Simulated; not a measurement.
# Sc2Co6B4, r2SCAN: a self-consistent calculation at fixed positions

Program: an electronic-structure code (development build), plane waves with its own PAW datasets. The cell is a slab in vacuum. It was generated, and needn't be a real material.

## Input

Lengths are in Å, energies in eV and positions fractional. Keys for the starting density, mixing and convergence are left out.

```yaml
crystal:
  lattice:
    - [2.975127, 0.0, 0.0]
    - [-0.079696, -4.886631, 0.0]
    - [0.0, 0.0, 20.470755]
  atoms:
    - { symbol: Sc, position: [0.024896, 0.54374, 0.169684] }
    - { symbol: Sc, position: [0.050022, 0.068328, 0.385271] }
    - { symbol: Co, position: [0.50225, 0.861194, 0.074614] }
    - { symbol: Co, position: [0.605075, 0.340357, 0.271937] }
    - { symbol: Co, position: [0.443287, 0.335608, 0.073073] }
    - { symbol: Co, position: [0.506909, 0.823414, 0.276486] }
    - { symbol: Co, position: [0.497669, 0.054347, 0.165931] }
    - { symbol: Co, position: [0.552203, 0.629985, 0.371458] }
    - { symbol: B, position: [0.998439, 0.57689, 0.035699] }
    - { symbol: B, position: [0.993221, 0.165638, 0.240286] }
    - { symbol: B, position: [0.951604, 0.121252, 0.109754] }
    - { symbol: B, position: [0.122127, 0.632568, 0.308647] }
kpoints:
  mp_grid: { grid: [6, 4, 1], shift: [0.5, 0.0, 0.0] }
magnetization:
  spin_polarized: false
scf:
  occupations: { method: fermi_dirac }
  lower_state_search: "off"
hamiltonian:
  pseudopotentials: { kind: paw }
  xc: r2scan
basis:
  ecutwfc: 500
```

## Result

- Free energy: -35691.8636 eV per cell, -2974.3220 eV per atom (its zero depends on the PAW datasets)
- Energy extrapolated to zero smearing: -35691.7202 eV per cell
- Valence electrons: 136
- k-points at the start of the run: 12
- Spin: not polarised

Electrons near each atom are the smooth valence density's integral over a sphere (radii in Å: Sc 1.40, Co 1.39, B 1.15). The spheres may overlap, only waves up to 11 Å⁻¹ are summed, and the values aren't ionic charges.

| Atom | Electrons |
|---|---|
| Sc 1 | 9.77 |
| Sc 2 | 9.50 |
| Co 3 | 17.33 |
| Co 4 | 17.79 |
| Co 5 | 17.56 |
| Co 6 | 17.75 |
| Co 7 | 17.84 |
| Co 8 | 17.22 |
| B 9 | 2.62 |
| B 10 | 3.70 |
| B 11 | 3.56 |
| B 12 | 3.94 |

Long-wave Fourier components of the smooth valence density, as its integral over the cell times exp(-iG·r), in electrons:

| h k l | d, Å | Re | Im |
|---|---|---|---|
| 0 0 1 | 20.471 | 23.3 | -100 |
| 0 0 2 | 10.235 | -26.6 | -15.3 |
| 0 0 3 | 6.824 | 14.1 | -21.0 |
| 0 0 4 | 5.118 | -17.3 | -29.1 |
| 0 1 0 | 4.887 | 3.12 | 3.38 |
| 0 1 1 | 4.753 | 8.55 | -11.7 |
| 0 1 -1 | 4.753 | 3.82 | -6.67 |
| 0 1 2 | 4.410 | -14.1 | -11.3 |
| 0 1 -2 | 4.410 | 13.8 | 11.5 |
| 0 0 5 | 4.094 | -14.4 | -10.2 |
| 0 1 3 | 3.973 | -9.41 | 9.14 |
| 0 1 -3 | 3.973 | -15.4 | 15.4 |
| 0 1 4 | 3.534 | 1.42 | 2.14 |
| 0 1 -4 | 3.534 | -10.1 | -13.2 |

This state isn't known to be the ground state.
